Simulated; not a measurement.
# Si2Ir2La, PBE: a self-consistent calculation at fixed positions

Program: an electronic-structure code (development build), plane waves with its own PAW datasets. The cell is strained, with displaced atoms. It was generated, and needn't be a real material.

## Input

Lengths are in Å, energies in eV and positions fractional. Keys for the starting density, mixing and convergence are left out.

```yaml
crystal:
  lattice:
    - [0.048887, 4.013838, 0.036006]
    - [4.075605, 0.048887, 0.111178]
    - [1.923097, 1.986298, -4.907539]
  atoms:
    - { symbol: Si, position: [0.392343, 0.39159, 0.266176] }
    - { symbol: Si, position: [0.624877, 0.582137, 0.757694] }
    - { symbol: Ir, position: [0.724842, 0.279325, 0.478729] }
    - { symbol: Ir, position: [0.256078, 0.798514, 0.475033] }
    - { symbol: La, position: [0.01422, 0.021773, 0.978122] }
kpoints:
  mp_grid: { grid: [5, 5, 4], shift: [0.5, 0.5, 0.5] }
magnetization:
  spin_polarized: false
scf:
  occupations: { method: fermi_dirac }
  lower_state_search: "off"
hamiltonian:
  pseudopotentials: { kind: paw }
  xc: pbe
basis:
  ecutwfc: 420
```

## Result

- Free energy: -31395.5698 eV per cell, -6279.1140 eV per atom (its zero depends on the PAW datasets)
- Energy extrapolated to zero smearing: -31395.5377 eV per cell
- Valence electrons: 53
- k-points at the start of the run: 50
- Spin: not polarised

Electrons near each atom are the smooth valence density's integral over a sphere (radii in Å: Si 1.40, Ir 1.40, La 1.40). The spheres may overlap, only waves up to 11 Å⁻¹ are summed, and the values aren't ionic charges.

| Atom | Electrons |
|---|---|
| Si 1 | 4.86 |
| Si 2 | 4.03 |
| Ir 3 | 16.58 |
| Ir 4 | 16.40 |
| La 5 | 8.38 |

Long-wave Fourier components of the smooth valence density, as its integral over the cell times exp(-iG·r), in electrons:

| h k l | d, Å | Re | Im |
|---|---|---|---|
| 0 0 1 | 4.975 | -20.2 | -3.01 |
| 0 1 0 | 3.842 | 4.05 | -1.42 |
| 1 0 0 | 3.744 | 0.52 | -0.49 |
| 1 0 1 | 3.700 | 5.30 | 0.99 |
| 0 1 1 | 3.697 | 2.49 | 0.11 |
| 1 1 1 | 2.892 | -13.4 | 0.30 |
| 1 -1 0 | 2.825 | -12.5 | -5.82 |
| 0 1 -1 | 2.643 | 2.73 | -0.23 |
| 1 0 -1 | 2.578 | 5.64 | -0.84 |
| 1 1 0 | 2.558 | 19.3 | -3.62 |
| 1 0 2 | 2.535 | 2.55 | -0.12 |
| 0 1 2 | 2.505 | 4.30 | 0.34 |
| 0 0 2 | 2.487 | 16.7 | 5.52 |
| 1 -1 1 | 2.484 | 17.1 | 7.48 |

This state isn't known to be the ground state.
